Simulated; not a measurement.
# CuO2Ca2Br2, a composed functional: a self-consistent calculation at fixed positions

Program: an electronic-structure code (development build), plane waves with its own PAW datasets. The cell is disordered. It was generated, and needn't be a real material.

## Input

Lengths are in Å, energies in eV and positions fractional. Keys for the starting density, mixing and convergence are left out.

```yaml
crystal:
  lattice:
    - [5.017095, 0.080272, 0.774193]
    - [1.282945, 4.915169, -0.041656]
    - [-0.508415, -0.223279, 5.255469]
  atoms:
    - { symbol: Cu, position: [0.620035, 0.922066, 0.057454] }
    - { symbol: O, position: [0.124529, 0.10394, 0.204123] }
    - { symbol: O, position: [0.883637, 0.54143, 0.385478] }
    - { symbol: Ca, position: [0.318, 0.694909, 0.451594] }
    - { symbol: Ca, position: [0.981967, 0.344007, 0.806927] }
    - { symbol: Br, position: [0.455756, 0.414656, 0.904946] }
    - { symbol: Br, position: [0.735483, 0.978734, 0.532256] }
kpoints:
  mp_grid: { grid: [4, 4, 4], shift: [0.0, 0.5, 0.5] }
magnetization:
  spin_polarized: false
scf:
  occupations: { method: fermi_dirac }
  lower_state_search: "off"
hamiltonian:
  pseudopotentials: { kind: paw }
  xc:
    exchange: { pbe: { weight: 1.0, kappa: 0.852, mu: 0.1713 } }
    correlation: pbesol
basis:
  ecutwfc: 420
```

## Result

- Free energy: -16884.1805 eV per cell, -2412.0258 eV per atom (its zero depends on the PAW datasets)
- Energy extrapolated to zero smearing: -16884.1310 eV per cell
- Valence electrons: 65
- k-points at the start of the run: 32
- Spin: not polarised

Electrons near each atom are the smooth valence density's integral over a sphere (radii in Å: Cu 1.40, O 0.95, Ca 1.40, Br 1.40). The spheres may overlap, only waves up to 11 Å⁻¹ are summed, and the values aren't ionic charges.

| Atom | Electrons |
|---|---|
| Cu 1 | 18.17 |
| O 2 | 5.40 |
| O 3 | 5.44 |
| Ca 4 | 8.43 |
| Ca 5 | 8.55 |
| Br 6 | 6.29 |
| Br 7 | 6.19 |

Long-wave Fourier components of the smooth valence density, as its integral over the cell times exp(-iG·r), in electrons:

| h k l | d, Å | Re | Im |
|---|---|---|---|
| 0 0 1 | 5.254 | 8.06 | -6.22 |
| 1 0 0 | 4.883 | -5.21 | 8.97 |
| 0 1 0 | 4.880 | 7.90 | 4.95 |
| 1 1 0 | 4.037 | -13.9 | -2.79 |
| 0 1 -1 | 3.751 | 3.57 | 4.70 |
| 1 0 1 | 3.725 | -10.7 | 10.5 |
| 1 0 -1 | 3.445 | -10.0 | 5.01 |
| 0 1 1 | 3.423 | 20.3 | -13.4 |
| 1 1 -1 | 3.218 | -12.6 | -2.59 |
| 1 1 1 | 3.184 | -15.9 | 5.47 |
| 1 -1 0 | 3.064 | -7.54 | 20.1 |
| 1 -1 1 | 2.779 | 2.01 | 8.43 |
| 0 0 2 | 2.627 | 10.5 | 0.01 |
| 1 -1 -1 | 2.532 | 3.36 | 11.5 |

This state isn't known to be the ground state.
